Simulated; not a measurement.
# Sb2Na2Ti2N, PBEsol: a self-consistent calculation at fixed positions

Program: an electronic-structure code (development build), plane waves with its own PAW datasets. The cell is a crystal's, with a point defect. It was generated, and needn't be a real material.

## Input

Lengths are in Å, energies in eV and positions fractional. Keys for the starting density, mixing and convergence are left out.

```yaml
crystal:
  lattice:
    - [-0.034534, 4.120721, 0.0094]
    - [4.077913, -0.034534, -0.017932]
    - [2.05744, 2.024353, -8.078242]
  atoms:
    - { symbol: Sb, position: [0.116785, 0.109536, 0.764172] }
    - { symbol: Sb, position: [0.880621, 0.882877, 0.239244] }
    - { symbol: Na, position: [0.317695, 0.317752, 0.363964] }
    - { symbol: Na, position: [0.683129, 0.681612, 0.636763] }
    - { symbol: Ti, position: [0.500591, 0.010414, 0.992597] }
    - { symbol: Ti, position: [0.009785, 0.493533, 0.001517] }
    - { symbol: "N", position: [0.504298, 0.497718, 0.00084] }
kpoints:
  mp_grid: { grid: [5, 5, 3], shift: [0.0, 0.5, 0.5] }
magnetization:
  spin_polarized: false
scf:
  occupations: { method: fermi_dirac }
  lower_state_search: "off"
hamiltonian:
  pseudopotentials: { kind: paw }
  xc: pbesol
basis:
  ecutwfc: 420
```

## Result

- Free energy: -21099.6244 eV per cell, -3014.2321 eV per atom (its zero depends on the PAW datasets)
- Energy extrapolated to zero smearing: -21099.5630 eV per cell
- Valence electrons: 77
- k-points at the start of the run: 38
- Spin: not polarised

Electrons near each atom are the smooth valence density's integral over a sphere (radii in Å: Sb 1.40, Na 1.40, Ti 1.40, N 1.02). The spheres may overlap, only waves up to 11 Å⁻¹ are summed, and the values aren't ionic charges.

| Atom | Electrons |
|---|---|
| Sb 1 | 13.35 |
| Sb 2 | 13.31 |
| Na 3 | 8.33 |
| Na 4 | 8.33 |
| Ti 5 | 11.30 |
| Ti 6 | 11.27 |
| N 7 | 4.91 |

Long-wave Fourier components of the smooth valence density, as its integral over the cell times exp(-iG·r), in electrons:

| h k l | d, Å | Re | Im |
|---|---|---|---|
| 0 0 1 | 8.074 | 17.9 | 0.38 |
| 0 0 2 | 4.037 | -2.12 | 1.09 |
| 1 0 0 | 3.997 | 5.97 | -0.26 |
| 1 0 1 | 3.988 | 5.68 | -0.89 |
| 0 1 1 | 3.962 | 5.25 | -0.28 |
| 0 1 0 | 3.945 | 6.23 | -0.62 |
| 1 0 -1 | 3.279 | -2.30 | -0.17 |
| 1 0 2 | 3.265 | -2.34 | -1.12 |
| 0 1 2 | 3.264 | -2.80 | -0.03 |
| 0 1 -1 | 3.236 | -1.75 | -1.67 |
| 1 -1 0 | 2.923 | 19.8 | -0.19 |
| 1 1 1 | 2.874 | 19.5 | 0.65 |
| 1 -1 -1 | 2.757 | -18.0 | 0.42 |
| 1 -1 1 | 2.740 | -16.8 | -0.11 |

This state isn't known to be the ground state.
